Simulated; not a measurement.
# BaGeHGa, HSE06: a self-consistent calculation at fixed positions

Program: an electronic-structure code (development build), plane waves with its own PAW datasets. The cell is a known structure type with other elements put in, at an estimated volume. It was generated, and needn't be a real material.

## Input

Lengths are in Å, energies in eV and positions fractional. Keys for the starting density, mixing and convergence are left out.

```yaml
crystal:
  lattice:
    - [4.400023, 0.0, 0.0]
    - [-2.200012, 3.810537, 0.0]
    - [0.0, 0.0, 5.095229]
  atoms:
    - { symbol: Ba, position: [0.0, 0.0, 0.0] }
    - { symbol: Ge, position: [0.3333, 0.6667, 0.4521] }
    - { symbol: H, position: [0.6667, 0.3333, 0.9366] }
    - { symbol: Ga, position: [0.6667, 0.3333, 0.6006] }
kpoints:
  mp_grid: { grid: [3, 3, 2], shift: [0, 0, 0] }
magnetization:
  spin_polarized: false
scf:
  occupations: { method: cold, width: 0.0523 }
hamiltonian:
  pseudopotentials: { kind: paw }
  xc: hse06
basis:
  ecutwfc: 420
```

## Result

The hybrid ran on the mesh above. Its free energy and density were then corrected to a 5×5×4 mesh, by adding the change that a PBE run showed between the two meshes.

- Free energy: -14051.6341 eV per cell, -3512.9085 eV per atom (its zero depends on the PAW datasets)
- Valence electrons: 38
- k-points at the start of the run: 8
- Spin: not polarised

Electrons near each atom are the smooth valence density's integral over a sphere (radii in Å: Ba 1.40, Ge 1.40, H 0.66, Ga 1.40). The spheres may overlap, only waves up to 11 Å⁻¹ are summed, and the values aren't ionic charges.

| Atom | Electrons |
|---|---|
| Ba 1 | 7.40 |
| Ge 2 | 12.87 |
| H 3 | 0.69 |
| Ga 4 | 12.07 |

Long-wave Fourier components of the smooth valence density, as its integral over the cell times exp(-iG·r), in electrons:

| h k l | d, Å | Re | Im |
|---|---|---|---|
| 0 0 1 | 5.095 | -13.2 | 3.38 |
| 1 0 0 | 3.811 | -6.12 | -0.01 |
| 0 1 0 | 3.811 | -6.12 | 0.01 |
| 1 -1 0 | 3.811 | -6.13 | 0.01 |
| 0 1 1 | 3.052 | 19.0 | -3.65 |
| 0 1 -1 | 3.052 | 4.04 | -0.89 |
| 1 0 1 | 3.052 | 4.04 | 0.89 |
| 1 0 -1 | 3.052 | 19.0 | 3.65 |
| 1 -1 1 | 3.052 | 19.0 | -3.65 |
| 1 -1 -1 | 3.052 | 4.06 | -0.89 |
| 0 0 2 | 2.548 | 12.4 | -2.50 |
| 1 1 0 | 2.200 | 17.3 | 0.00 |
| 2 -1 0 | 2.200 | 17.3 | 0.00 |
| 1 -2 0 | 2.200 | 17.3 | 0.00 |

This state isn't known to be the ground state.
